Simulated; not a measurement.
# Se4InTlFe2, PBE: a self-consistent calculation at fixed positions

Program: an electronic-structure code (development build), plane waves with its own PAW datasets. The cell is a crystal's, with a point defect. It was generated, and needn't be a real material.

## Input

Lengths are in Å, energies in eV and positions fractional. Keys for the starting density, mixing and convergence are left out.

```yaml
crystal:
  lattice:
    - [-0.008583, 5.635319, -0.002963]
    - [6.132975, -2.827019, 0.006608]
    - [3.430584, -0.001864, -6.400326]
  atoms:
    - { symbol: Se, position: [0.54866, 0.106286, 0.696847] }
    - { symbol: Se, position: [0.453987, 0.929602, 0.287421] }
    - { symbol: In, position: [0.208702, 0.360344, 0.372822] }
    - { symbol: Tl, position: [0.829009, 0.628655, 0.661345] }
    - { symbol: Fe, position: [0.256082, 0.985872, 0.999218] }
    - { symbol: Fe, position: [0.753255, 0.009796, 0.991276] }
    - { symbol: Se, position: [0.167258, 0.364395, 0.894218] }
    - { symbol: Se, position: [0.849547, 0.636041, 0.110173] }
kpoints:
  mp_grid: { grid: [4, 4, 3], shift: [0.5, 0.5, 0.5] }
magnetization:
  spin_polarized: false
scf:
  occupations: { method: fermi_dirac }
  lower_state_search: "off"
hamiltonian:
  pseudopotentials: { kind: paw }
  xc: pbe
basis:
  ecutwfc: 420
```

## Result

- Free energy: -47880.0609 eV per cell, -5985.0076 eV per atom (its zero depends on the PAW datasets)
- Energy extrapolated to zero smearing: -47879.9295 eV per cell
- Valence electrons: 122
- k-points at the start of the run: 24
- Spin: not polarised

Electrons near each atom are the smooth valence density's integral over a sphere (radii in Å: Se 1.40, In 1.40, Tl 1.40, Fe 1.40). The spheres may overlap, only waves up to 11 Å⁻¹ are summed, and the values aren't ionic charges.

| Atom | Electrons |
|---|---|
| Se 1 | 14.97 |
| Se 2 | 14.93 |
| In 3 | 11.19 |
| Tl 4 | 11.14 |
| Fe 5 | 15.71 |
| Fe 6 | 15.56 |
| Se 7 | 14.90 |
| Se 8 | 14.92 |

Long-wave Fourier components of the smooth valence density, as its integral over the cell times exp(-iG·r), in electrons:

| h k l | d, Å | Re | Im |
|---|---|---|---|
| 0 0 1 | 6.403 | 30.2 | 1.49 |
| 0 1 1 | 5.646 | 31.3 | 1.25 |
| 0 1 0 | 5.404 | 19.6 | -2.91 |
| 1 -1 0 | 5.003 | -12.1 | -4.19 |
| 1 0 0 | 4.990 | -4.20 | -1.70 |
| 1 -1 -1 | 4.438 | 1.92 | 0.13 |
| 1 0 1 | 4.434 | 5.84 | 2.50 |
| 0 1 2 | 3.597 | 29.6 | -1.13 |
| 1 -1 1 | 3.583 | 7.00 | 0.29 |
| 1 0 -1 | 3.575 | 19.5 | -0.37 |
| 0 1 -1 | 3.412 | -0.09 | 4.36 |
| 1 -2 -1 | 3.301 | -24.6 | -2.17 |
| 1 1 1 | 3.292 | -18.0 | -0.02 |
| 0 0 2 | 3.202 | 5.87 | 0.67 |

This state isn't known to be the ground state.
